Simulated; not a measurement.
# SbAg3, a composed functional: a self-consistent calculation at fixed positions

Program: an electronic-structure code (development build), plane waves with its own PAW datasets. The cell matches entry 1011092 of the Crystallography Open Database, at 1.008 times its volume per atom.

## Input

Lengths are in Å, energies in eV and positions fractional. Keys for the starting density, mixing and convergence are left out.

```yaml
crystal:
  lattice:
    - [2.998374, 0.0, 0.0]
    - [0.0, 5.239634, 0.0]
    - [0.0, 0.0, 4.8335]
  atoms:
    - { symbol: Sb, position: [0.0, 0.0, 0.0] }
    - { symbol: Ag, position: [0.5, 0.5, 0.0] }
    - { symbol: Ag, position: [0.0, 0.65, 0.5] }
    - { symbol: Ag, position: [0.5, 0.17, 0.5] }
kpoints:
  mp_grid: { grid: [6, 4, 4], shift: [0.5, 0.5, 0.0] }
magnetization:
  spin_polarized: false
scf:
  occupations: { method: fermi_dirac }
  lower_state_search: "off"
hamiltonian:
  pseudopotentials: { kind: paw }
  xc: { exchange: slater, correlation: none }
basis:
  ecutwfc: 420
```

## Result

- Free energy: -28211.3545 eV per cell, -7052.8386 eV per atom (its zero depends on the PAW datasets)
- Energy extrapolated to zero smearing: -28211.3296 eV per cell
- Valence electrons: 72
- k-points at the start of the run: 18
- Spin: not polarised

Electrons near each atom are the smooth valence density's integral over a sphere (radii in Å: Sb 1.40, Ag 1.40). The spheres may overlap, only waves up to 11 Å⁻¹ are summed, and the values aren't ionic charges.

| Atom | Electrons |
|---|---|
| Sb 1 | 13.11 |
| Ag 2 | 18.05 |
| Ag 3 | 18.02 |
| Ag 4 | 18.05 |

Long-wave Fourier components of the smooth valence density, as its integral over the cell times exp(-iG·r), in electrons:

| h k l | d, Å | Re | Im |
|---|---|---|---|
| 0 1 0 | 5.240 | -5.94 | -1.09 |
| 0 0 1 | 4.833 | -4.19 | 0.00 |
| 0 1 1 | 3.553 | -2.50 | 0.94 |
| 0 1 -1 | 3.553 | -2.50 | 0.94 |
| 1 0 0 | 2.998 | -3.73 | 0.00 |
| 0 2 0 | 2.620 | 9.56 | -20.2 |
| 1 1 0 | 2.602 | 6.98 | 18.8 |
| 1 -1 0 | 2.602 | 6.98 | -18.8 |
| 1 0 1 | 2.548 | -3.34 | 0.00 |
| 1 0 -1 | 2.548 | -3.34 | 0.00 |
| 0 0 2 | 2.417 | 38.4 | 0.00 |
| 0 2 1 | 2.303 | 25.1 | 17.7 |
| 0 2 -1 | 2.303 | 25.1 | 17.7 |
| 1 1 1 | 2.291 | 27.1 | -16.5 |

This state isn't known to be the ground state.
